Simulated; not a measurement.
# MgLiSnPd, PBE: a self-consistent calculation at fixed positions

Program: an electronic-structure code (development build), plane waves with its own PAW datasets. The cell is a crystal's, with a point defect. It was generated, and needn't be a real material.

## Input

Lengths are in Å, energies in eV and positions fractional. Keys for the starting density, mixing and convergence are left out.

```yaml
crystal:
  lattice:
    - [0.026075, 3.328629, 3.160737]
    - [3.250793, 0.077861, 3.10895]
    - [3.249356, 3.275406, 0.079298]
  atoms:
    - { symbol: Mg, position: [0.999394, 0.018777, 0.993003] }
    - { symbol: Li, position: [0.753356, 0.73447, 0.74346] }
    - { symbol: Sn, position: [0.488381, 0.479846, 0.504917] }
    - { symbol: Pd, position: [0.254046, 0.261877, 0.230112] }
kpoints:
  mp_grid: { grid: [5, 5, 5], shift: [0.0, 0.0, 0.0] }
magnetization:
  spin_polarized: false
scf:
  occupations: { method: methfessel_paxton, width: 0.2546 }
  lower_state_search: "off"
hamiltonian:
  pseudopotentials: { kind: paw }
  xc: pbe
basis:
  ecutwfc: 420
```

## Result

- Free energy: -15127.7244 eV per cell, -3781.9311 eV per atom (its zero depends on the PAW datasets)
- Energy extrapolated to zero smearing: -15127.7250 eV per cell
- Valence electrons: 45
- k-points at the start of the run: 63
- Spin: not polarised

Electrons near each atom are the smooth valence density's integral over a sphere (radii in Å: Mg 1.40, Li 1.40, Sn 1.40, Pd 1.40). The spheres may overlap, only waves up to 11 Å⁻¹ are summed, and the values aren't ionic charges.

| Atom | Electrons |
|---|---|
| Mg 1 | 9.07 |
| Li 2 | 2.93 |
| Sn 3 | 12.41 |
| Pd 4 | 17.43 |

Long-wave Fourier components of the smooth valence density, as the integral over the cell of the density times exp(-iG·r), in electrons:

| h k l | d, Å | Re | Im |
|---|---|---|---|
| 1 1 1 | 3.761 | -1.87 | 9.30 |
| 1 0 0 | 3.721 | -2.13 | -12.1 |
| 0 1 0 | 3.640 | -2.96 | -13.3 |
| 0 0 1 | 3.636 | -0.20 | -10.5 |
| 1 0 1 | 3.261 | 1.77 | -0.56 |
| 0 1 1 | 3.237 | 1.69 | -0.60 |
| 1 1 0 | 3.093 | 1.56 | 1.90 |
| 1 1 2 | 2.306 | 22.8 | 2.27 |
| 2 1 1 | 2.292 | 22.6 | 1.21 |
| 1 -1 0 | 2.289 | 22.7 | 0.67 |
| 1 2 1 | 2.246 | 21.9 | 0.51 |
| 1 0 -1 | 2.227 | 22.0 | -1.01 |
| 0 1 -1 | 2.199 | 21.5 | -1.64 |
| 2 1 2 | 1.984 | 1.39 | -6.94 |

This state isn't known to be the ground state.
